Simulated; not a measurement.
# Ag2Si2Pt, HSE06: a self-consistent calculation at fixed positions

Program: an electronic-structure code (development build), plane waves with its own PAW datasets. The cell is a known structure type with other elements put in, then strained and with its atoms displaced. It was generated, and needn't be a real material.

## Input

Lengths are in Å, energies in eV and positions fractional. Keys for the starting density, mixing and convergence are left out.

```yaml
crystal:
  lattice:
    - [-0.061791, 4.101085, 0.010898]
    - [4.150637, -0.061791, 0.039878]
    - [1.994092, 2.005892, -5.211489]
  atoms:
    - { symbol: Ag, position: [0.734118, 0.285366, 0.504585] }
    - { symbol: Ag, position: [0.239965, 0.738818, 0.500886] }
    - { symbol: Si, position: [0.365159, 0.344189, 0.234544] }
    - { symbol: Si, position: [0.625934, 0.615941, 0.78226] }
    - { symbol: Pt, position: [0.037035, 0.999741, 0.997983] }
kpoints:
  mp_grid: { grid: [3, 3, 2], shift: [0, 0, 0] }
magnetization:
  spin_polarized: false
scf:
  occupations: { method: fermi_dirac, width: 0.0125 }
hamiltonian:
  pseudopotentials: { kind: paw }
  xc: hse06
basis:
  ecutwfc: 420
```

## Result

The hybrid ran on the mesh above. Its free energy and density were then corrected to a 5×5×4 mesh, by adding the change that a PBE run showed between the two meshes.

- Free energy: -28982.6783 eV per cell, -5796.5357 eV per atom (its zero depends on the PAW datasets)
- Valence electrons: 64
- k-points at the start of the run: 10
- Spin: not polarised

Electrons near each atom are the smooth valence density's integral over a sphere (radii in Å: Ag 1.40, Si 1.40, Pt 1.40). The spheres may overlap, only waves up to 11 Å⁻¹ are summed, and the values aren't ionic charges.

| Atom | Electrons |
|---|---|
| Ag 1 | 18.32 |
| Ag 2 | 18.33 |
| Si 3 | 3.38 |
| Si 4 | 3.35 |
| Pt 5 | 16.68 |

Long-wave Fourier components of the smooth valence density, as its integral over the cell times exp(-iG·r), in electrons:

| h k l | d, Å | Re | Im |
|---|---|---|---|
| 0 0 1 | 5.236 | -16.8 | 0.71 |
| 0 1 0 | 3.883 | 6.58 | 0.04 |
| 0 1 1 | 3.832 | 14.7 | -0.46 |
| 1 0 0 | 3.825 | 9.80 | -3.15 |
| 1 0 1 | 3.810 | 10.1 | -2.78 |
| 1 -1 0 | 2.961 | -11.9 | -6.61 |
| 1 1 1 | 2.873 | -12.2 | -1.83 |
| 0 1 -1 | 2.697 | 13.7 | -0.14 |
| 1 0 -1 | 2.665 | 10.8 | -2.25 |
| 1 0 2 | 2.650 | 10.0 | -2.03 |
| 0 1 2 | 2.646 | 6.20 | 0.72 |
| 0 0 2 | 2.618 | 31.0 | -0.43 |
| 1 -1 1 | 2.588 | 31.1 | 1.03 |
| 1 -1 -1 | 2.567 | 30.6 | 1.55 |

This state isn't known to be the ground state.
